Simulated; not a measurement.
# Pt2F8Pd, r2SCAN: a self-consistent calculation at fixed positions

Program: an electronic-structure code (development build), plane waves with its own PAW datasets. The cell is a crystal's, with a point defect. It was generated, and needn't be a real material.

## Input

Lengths are in Å, energies in eV and positions fractional. Keys for the starting density, mixing and convergence are left out.

```yaml
crystal:
  lattice:
    - [-0.061571, 4.836635, 2.98613]
    - [0.001124, -4.736065, 2.822668]
    - [5.079528, -0.082666, -2.955141]
  atoms:
    - { symbol: Pt, position: [0.993322, 0.998488, 0.993955] }
    - { symbol: Pt, position: [0.755037, 0.260385, 0.501287] }
    - { symbol: F, position: [0.291135, 0.013411, 0.316413] }
    - { symbol: F, position: [0.676254, 0.956983, 0.672777] }
    - { symbol: F, position: [0.709415, 0.927173, 0.178364] }
    - { symbol: F, position: [0.751895, 0.52443, 0.810629] }
    - { symbol: F, position: [0.768483, 0.487195, 0.320659] }
    - { symbol: F, position: [0.165208, 0.445055, 0.672841] }
    - { symbol: F, position: [0.194987, 0.411133, 0.168581] }
    - { symbol: F, position: [0.246769, 0.014717, 0.822157] }
    - { symbol: Pd, position: [0.287327, 0.798121, 0.579833] }
kpoints:
  mp_grid: { grid: [4, 4, 4], shift: [0.5, 0.5, 0.5] }
magnetization:
  spin_polarized: false
scf:
  occupations: { method: gaussian, width: 0.0486 }
  lower_state_search: "off"
hamiltonian:
  pseudopotentials: { kind: paw }
  xc: r2scan
basis:
  ecutwfc: 500
```

## Result

- Free energy: -38523.8319 eV per cell, -3502.1665 eV per atom (its zero depends on the PAW datasets)
- Energy extrapolated to zero smearing: -38523.8281 eV per cell
- Valence electrons: 110
- k-points at the start of the run: 32
- Spin: not polarised

Electrons near each atom are the smooth valence density's integral over a sphere (radii in Å: Pt 1.40, F 0.96, Pd 1.40). The spheres may overlap, only waves up to 11 Å⁻¹ are summed, and the values aren't ionic charges.

| Atom | Electrons |
|---|---|
| Pt 1 | 17.30 |
| Pt 2 | 17.49 |
| F 3 | 6.73 |
| F 4 | 6.86 |
| F 5 | 6.67 |
| F 6 | 6.72 |
| F 7 | 6.79 |
| F 8 | 6.80 |
| F 9 | 6.79 |
| F 10 | 6.89 |
| Pd 11 | 18.12 |

Long-wave Fourier components of the smooth valence density, as its integral over the cell times exp(-iG·r), in electrons:

| h k l | d, Å | Re | Im |
|---|---|---|---|
| 0 0 1 | 5.048 | -13.2 | 7.81 |
| 1 -1 0 | 4.784 | -15.1 | -1.18 |
| 1 0 -1 | 4.553 | 10.3 | -1.73 |
| 1 0 0 | 4.467 | 11.1 | 0.85 |
| 0 1 -1 | 4.419 | 19.0 | 0.07 |
| 0 1 0 | 4.383 | 17.4 | -1.52 |
| 1 -1 -1 | 3.494 | 38.1 | 8.19 |
| 1 -1 1 | 3.451 | 39.2 | -4.87 |
| 1 1 -1 | 2.903 | -11.1 | 0.80 |
| 1 0 -2 | 2.830 | 18.0 | 1.76 |
| 0 1 -2 | 2.786 | 2.51 | -2.19 |
| 1 0 1 | 2.768 | 17.4 | -1.15 |
| 0 1 1 | 2.759 | 2.09 | 2.67 |
| 2 -1 -1 | 2.746 | 12.5 | -0.28 |

This state isn't known to be the ground state.
